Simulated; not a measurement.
# Er8In4, PBE: a self-consistent calculation at fixed positions

Program: an electronic-structure code (development build), plane waves with its own PAW datasets. The cell is a slab in vacuum. It was generated, and needn't be a real material.

## Input

Lengths are in Å, energies in eV and positions fractional. Keys for the starting density, mixing and convergence are left out.

```yaml
crystal:
  lattice:
    - [6.800491, 0.0, 0.0]
    - [-0.012472, -5.476001, 0.0]
    - [0.0, 0.0, 17.856994]
  atoms:
    - { symbol: Er, position: [0.000117, 0.07849, 0.045434] }
    - { symbol: Er, position: [0.999582, 0.571449, 0.305284] }
    - { symbol: Er, position: [0.493749, 0.086268, 0.042479] }
    - { symbol: Er, position: [0.497404, 0.578605, 0.303814] }
    - { symbol: Er, position: [0.753228, 0.582681, 0.129973] }
    - { symbol: Er, position: [0.762141, 0.063011, 0.392951] }
    - { symbol: Er, position: [0.256925, 0.085046, 0.217536] }
    - { symbol: Er, position: [0.245636, 0.575007, 0.483014] }
    - { symbol: In, position: [0.252253, 0.578718, 0.130454] }
    - { symbol: In, position: [0.250635, 0.065659, 0.394686] }
    - { symbol: In, position: [0.754739, 0.07666, 0.219217] }
    - { symbol: In, position: [0.75392, 0.578053, 0.484007] }
kpoints:
  mp_grid: { grid: [3, 4, 1], shift: [0.5, 0.5, 0.0] }
magnetization:
  spin_polarized: false
scf:
  occupations: { method: fermi_dirac }
  lower_state_search: "off"
hamiltonian:
  pseudopotentials: { kind: paw }
  xc: pbe
basis:
  ecutwfc: 420
```

## Result

- Free energy: -119081.1813 eV per cell, -9923.4318 eV per atom (its zero depends on the PAW datasets)
- Energy extrapolated to zero smearing: -119078.9257 eV per cell
- Valence electrons: 228
- k-points at the start of the run: 6
- Spin: not polarised

Electrons near each atom are the smooth valence density's integral over a sphere (radii in Å: Er 1.40, In 1.40). The spheres may overlap, only waves up to 11 Å⁻¹ are summed, and the values aren't ionic charges.

| Atom | Electrons |
|---|---|
| Er 1 | 19.97 |
| Er 2 | 19.98 |
| Er 3 | 19.97 |
| Er 4 | 19.97 |
| Er 5 | 19.98 |
| Er 6 | 19.97 |
| Er 7 | 20.00 |
| Er 8 | 19.93 |
| In 9 | 11.49 |
| In 10 | 11.50 |
| In 11 | 11.53 |
| In 12 | 11.42 |

Long-wave Fourier components of the smooth valence density, as its integral over the cell times exp(-iG·r), in electrons:

| h k l | d, Å | Re | Im |
|---|---|---|---|
| 0 0 1 | 17.857 | -3.79 | -137 |
| 0 0 2 | 8.928 | 10.4 | -2.42 |
| 1 0 0 | 6.801 | 2.05 | -0.93 |
| 1 0 1 | 6.355 | -0.54 | 4.04 |
| 1 0 -1 | 6.355 | -3.75 | 5.95 |
| 0 0 3 | 5.952 | 2.26 | -40.1 |
| 0 1 0 | 5.476 | 0.02 | 0.45 |
| 1 0 2 | 5.410 | -0.08 | 1.32 |
| 1 0 -2 | 5.410 | 2.85 | -1.04 |
| 0 1 1 | 5.235 | 35.9 | -18.7 |
| 0 1 -1 | 5.235 | 32.9 | -22.9 |
| 0 1 2 | 4.668 | 8.44 | -7.75 |
| 0 1 -2 | 4.668 | 15.4 | -3.75 |
| 1 0 3 | 4.479 | 14.2 | 6.07 |

This state isn't known to be the ground state.
